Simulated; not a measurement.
# Se2YRb, r2SCAN: a self-consistent calculation at fixed positions

Program: an electronic-structure code (development build), plane waves with its own PAW datasets. The cell is a known structure type with other elements put in, then strained and with its atoms displaced. It was generated, and needn't be a real material.

## Input

Lengths are in Å, energies in eV and positions fractional. Keys for the starting density, mixing and convergence are left out.

```yaml
crystal:
  lattice:
    - [2.133334, 3.654149, 0.064632]
    - [-2.091982, 3.630275, 0.049315]
    - [0.014427, -2.30698, 7.656287]
  atoms:
    - { symbol: Se, position: [0.232612, 0.233301, 0.729947] }
    - { symbol: Se, position: [0.786991, 0.781797, 0.323497] }
    - { symbol: "Y", position: [0.424298, 0.522802, 0.495872] }
    - { symbol: Rb, position: [0.983965, 0.014898, 0.988817] }
kpoints:
  mp_grid: { grid: [5, 5, 3], shift: [0.0, 0.0, 0.0] }
magnetization:
  spin_polarized: false
scf:
  occupations: { method: fermi_dirac }
  lower_state_search: "off"
hamiltonian:
  pseudopotentials: { kind: paw }
  xc: r2scan
basis:
  ecutwfc: 500
```

## Result

- Free energy: -18101.5170 eV per cell, -4525.3792 eV per atom (its zero depends on the PAW datasets)
- Energy extrapolated to zero smearing: -18101.5170 eV per cell
- Valence electrons: 52
- k-points at the start of the run: 38
- Spin: not polarised

Electrons near each atom are the smooth valence density's integral over a sphere (radii in Å: Se 1.40, Y 1.40, Rb 1.40). The spheres may overlap, only waves up to 11 Å⁻¹ are summed, and the values aren't ionic charges.

| Atom | Electrons |
|---|---|
| Se 1 | 15.15 |
| Se 2 | 15.26 |
| Y 3 | 8.81 |
| Rb 4 | 7.52 |

Long-wave Fourier components of the smooth valence density, as its integral over the cell times exp(-iG·r), in electrons:

| h k l | d, Å | Re | Im |
|---|---|---|---|
| 0 0 1 | 7.691 | -10.3 | 1.83 |
| 0 0 2 | 3.846 | -7.91 | 8.00 |
| 1 0 0 | 3.639 | 3.78 | -2.63 |
| 0 1 0 | 3.598 | 2.67 | 0.24 |
| 1 1 -1 | 3.579 | -1.53 | -2.24 |
| 1 1 0 | 3.504 | -12.0 | 4.53 |
| 1 0 -1 | 3.477 | -13.3 | 0.30 |
| 0 1 -1 | 3.459 | -12.7 | -4.67 |
| 1 0 1 | 3.129 | 28.7 | -1.28 |
| 0 1 1 | 3.090 | 29.4 | -5.08 |
| 1 1 -2 | 3.036 | 30.1 | 5.73 |
| 1 1 1 | 2.903 | 11.2 | -4.90 |
| 1 0 -2 | 2.843 | 7.67 | 0.12 |
| 0 1 -2 | 2.843 | 7.54 | 2.62 |

This state isn't known to be the ground state.
